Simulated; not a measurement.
# Ni2O2, r2SCAN +U: a self-consistent calculation at fixed positions

Program: an electronic-structure code (development build), plane waves with its own PAW datasets. The cell is a known structure type with other elements put in, at an estimated volume. It was generated, and needn't be a real material.

## Input

Lengths are in Å, energies in eV and positions fractional. Keys for the starting density, mixing and convergence are left out.

```yaml
crystal:
  lattice:
    - [2.05933958, 2.05933958, 0.0]
    - [-2.05933958, 2.05933958, 0.0]
    - [0.0, 0.0, 4.11867915]
  atoms:
    - { symbol: Ni, position: [0.0, 0.0, 0.0], spin: 2.0 }
    - { symbol: Ni, position: [0.5, 0.5, 0.5], spin: 2.0 }
    - { symbol: O, position: [0.0, 0.0, 0.5] }
    - { symbol: O, position: [0.5, 0.5, 0.0] }
kpoints:
  mp_grid: { grid: [6, 6, 5], shift: [0.5, 0.5, 0.5] }
magnetization:
  spin_polarized: true
scf:
  occupations: { method: fermi_dirac }
hamiltonian:
  pseudopotentials: { kind: paw }
  xc: r2scan
  hubbard:
    projectors: all-electron-ortho-atomic
    sites: [{ species: Ni, l: d, u_eff: 6.07 }]
basis:
  ecutwfc: 500
```

## Result

- Free energy: -12825.2658 eV per cell, -3206.3164 eV per atom (its zero depends on the PAW datasets)
- Energy extrapolated to zero smearing: -12825.2658 eV per cell
- Valence electrons: 48
- k-points at the start of the run: 18
- Spin: collinear
- Total spin moment of the cell: about 4.0 μB

Electrons near each atom are the smooth valence density's integral over a sphere (radii in Å: Ni 1.38, O 0.95). The spheres may overlap, only waves up to 11 Å⁻¹ are summed, and the values aren't ionic charges. The spin moments are the program's own, from other spheres that don't overlap.

| Atom | Electrons | Spin moment, μB |
|---|---|---|
| Ni 1 | 17.73 | 1.76 |
| Ni 2 | 17.73 | 1.76 |
| O 3 | 5.81 | 0.17 |
| O 4 | 5.81 | 0.17 |

Long-wave Fourier components of the smooth valence density, as its integral over the cell times exp(-iG·r), in electrons:

| h k l | d, Å | Re | Im |
|---|---|---|---|
| 0 1 1 | 2.378 | 16.2 | 0.00 |
| 0 1 -1 | 2.378 | 16.2 | 0.00 |
| 1 0 1 | 2.378 | 16.2 | 0.00 |
| 1 0 -1 | 2.378 | 16.2 | 0.00 |
| 1 1 0 | 2.059 | 27.8 | 0.00 |
| 1 -1 0 | 2.059 | 27.8 | 0.00 |
| 0 0 2 | 2.059 | 27.8 | 0.00 |
| 0 2 0 | 1.456 | 18.6 | 0.00 |
| 2 0 0 | 1.456 | 18.6 | 0.00 |
| 1 1 2 | 1.456 | 18.6 | 0.00 |
| 1 1 -2 | 1.456 | 18.6 | 0.00 |
| 1 -1 2 | 1.456 | 18.6 | 0.00 |
| 1 -1 -2 | 1.456 | 18.6 | 0.00 |
| 1 2 1 | 1.242 | 9.84 | 0.00 |

This state isn't known to be the ground state.
